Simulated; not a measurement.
# Mg4Ni4Ge4Ga, r2SCAN: a self-consistent calculation at fixed positions

Program: an electronic-structure code (development build), plane waves with its own PAW datasets. The cell is a crystal's, with a point defect. It was generated, and needn't be a real material.

## Input

Lengths are in Å, energies in eV and positions fractional. Keys for the starting density, mixing and convergence are left out.

```yaml
crystal:
  lattice:
    - [6.558274, 0.004942, 0.00645]
    - [0.003108, 4.131603, -0.012578]
    - [0.006917, -0.021448, 7.042235]
  atoms:
    - { symbol: Mg, position: [0.99901, 0.236552, 0.701287] }
    - { symbol: Mg, position: [0.498181, 0.737595, 0.184158] }
    - { symbol: Mg, position: [0.500024, 0.252902, 0.80957] }
    - { symbol: Mg, position: [0.998358, 0.734587, 0.311247] }
    - { symbol: Ni, position: [0.346058, 0.26691, 0.456047] }
    - { symbol: Ni, position: [0.136782, 0.76868, 0.929434] }
    - { symbol: Ni, position: [0.854887, 0.258088, 0.050045] }
    - { symbol: Ni, position: [0.65612, 0.760057, 0.544153] }
    - { symbol: Ge, position: [0.202675, 0.250021, 0.117044] }
    - { symbol: Ge, position: [0.292663, 0.736305, 0.623877] }
    - { symbol: Ge, position: [0.719244, 0.232694, 0.373689] }
    - { symbol: Ge, position: [0.795763, 0.758569, 0.882455] }
    - { symbol: Ga, position: [0.931531, 0.726859, 0.654198] }
kpoints:
  mp_grid: { grid: [3, 4, 3], shift: [0.0, 0.5, 0.5] }
magnetization:
  spin_polarized: false
scf:
  occupations: { method: fermi_dirac }
  lower_state_search: "off"
hamiltonian:
  pseudopotentials: { kind: paw }
  xc: r2scan
basis:
  ecutwfc: 500
```

## Result

- Free energy: -52085.0116 eV per cell, -4006.5394 eV per atom (its zero depends on the PAW datasets)
- Energy extrapolated to zero smearing: -52084.9297 eV per cell
- Valence electrons: 181
- k-points at the start of the run: 18
- Spin: not polarised

Electrons near each atom are the smooth valence density's integral over a sphere (radii in Å: Mg 1.40, Ni 1.38, Ge 1.40, Ga 1.40). The spheres may overlap, only waves up to 11 Å⁻¹ are summed, and the values aren't ionic charges.

| Atom | Electrons |
|---|---|
| Mg 1 | 9.66 |
| Mg 2 | 8.85 |
| Mg 3 | 8.90 |
| Mg 4 | 9.03 |
| Ni 5 | 17.77 |
| Ni 6 | 18.03 |
| Ni 7 | 17.88 |
| Ni 8 | 18.29 |
| Ge 9 | 13.18 |
| Ge 10 | 13.36 |
| Ge 11 | 13.14 |
| Ge 12 | 14.10 |
| Ga 13 | 14.11 |

Long-wave Fourier components of the smooth valence density, as its integral over the cell times exp(-iG·r), in electrons:

| h k l | d, Å | Re | Im |
|---|---|---|---|
| 0 0 1 | 7.042 | -6.29 | 12.2 |
| 1 0 0 | 6.558 | 14.7 | 5.91 |
| 1 0 1 | 4.804 | 26.3 | 7.51 |
| 1 0 -1 | 4.795 | 28.1 | -11.0 |
| 0 1 0 | 4.131 | -1.19 | 10.4 |
| 0 1 -1 | 3.573 | 30.3 | -7.99 |
| 0 1 1 | 3.554 | -25.5 | -5.71 |
| 0 0 2 | 3.521 | 22.2 | -6.01 |
| 1 1 0 | 3.498 | -4.85 | 10.8 |
| 1 -1 0 | 3.493 | 5.94 | -6.58 |
| 2 0 0 | 3.279 | -15.8 | 8.76 |
| 1 1 -1 | 3.138 | 26.9 | -7.45 |
| 1 -1 1 | 3.137 | -4.92 | 3.83 |
| 1 1 1 | 3.128 | 9.23 | -11.2 |

This state isn't known to be the ground state.
